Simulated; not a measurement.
# Rh3V, LDA with spin-orbit coupling: a self-consistent calculation at fixed positions

Program: an electronic-structure code (development build), plane waves with its own PAW datasets. The cell is a known structure type with other elements put in, at an estimated volume. It was generated, and needn't be a real material.

## Input

Lengths are in Å, energies in eV and positions fractional. Keys for the starting density, mixing and convergence are left out.

```yaml
crystal:
  lattice:
    - [3.7816681, 0.0, 0.0]
    - [0.0, 3.7816681, 0.0]
    - [0.0, 0.0, 3.7816681]
  atoms:
    - { symbol: Rh, position: [0.0, 0.5, 0.5], spin: 1, spin_axis: [0.0, 0.0, 1.0] }
    - { symbol: Rh, position: [0.5, 0.0, 0.5], spin: 1, spin_axis: [0.0, 0.0, 1.0] }
    - { symbol: Rh, position: [0.5, 0.5, 0.0], spin: 1, spin_axis: [0.0, 0.0, 1.0] }
    - { symbol: V, position: [0.0, 0.0, 0.0], spin: 2, spin_axis: [0.0, 0.0, 1.0] }
kpoints:
  mp_grid: { grid: [5, 5, 5], shift: [0.0, 0.0, 0.0] }
magnetization:
  noncollinear: true
  spin_orbit: true
scf:
  occupations: { method: fermi_dirac }
hamiltonian:
  pseudopotentials: { kind: paw_fr }
  xc: lda
basis:
  ecutwfc: 420
```

## Result

- Free energy: -21703.2300 eV per cell, -5425.8075 eV per atom (its zero depends on the PAW datasets)
- Energy extrapolated to zero smearing: -21703.1738 eV per cell
- Valence electrons: 64
- k-points at the start of the run: 18
- Spin: spinor wavefunctions, with every site's spin moment under 0.01 μB

Electrons near each atom are the smooth valence density's integral over a sphere (radii in Å: Rh 1.40, V 1.40). The spheres may overlap, only waves up to 11 Å⁻¹ are summed, and the values aren't ionic charges.

| Atom | Electrons |
|---|---|
| Rh 1 | 16.52 |
| Rh 2 | 16.52 |
| Rh 3 | 16.52 |
| V 4 | 12.40 |

Long-wave Fourier components of the smooth valence density, as its integral over the cell times exp(-iG·r), in electrons:

| h k l | d, Å | Re | Im |
|---|---|---|---|
| 0 0 1 | 3.782 | -2.95 | 0.00 |
| 0 1 0 | 3.782 | -2.95 | 0.00 |
| 1 0 0 | 3.782 | -2.95 | 0.00 |
| 0 1 1 | 2.674 | -2.02 | 0.00 |
| 0 1 -1 | 2.674 | -2.02 | 0.00 |
| 1 0 1 | 2.674 | -2.02 | 0.00 |
| 1 0 -1 | 2.674 | -2.02 | 0.00 |
| 1 1 0 | 2.674 | -2.02 | 0.00 |
| 1 -1 0 | 2.674 | -2.02 | 0.00 |
| 1 1 1 | 2.183 | 28.7 | 0.00 |
| 1 1 -1 | 2.183 | 28.7 | 0.00 |
| 1 -1 1 | 2.183 | 28.7 | 0.00 |
| 1 -1 -1 | 2.183 | 28.7 | 0.00 |
| 0 0 2 | 1.891 | 23.4 | 0.00 |

This state isn't known to be the ground state.
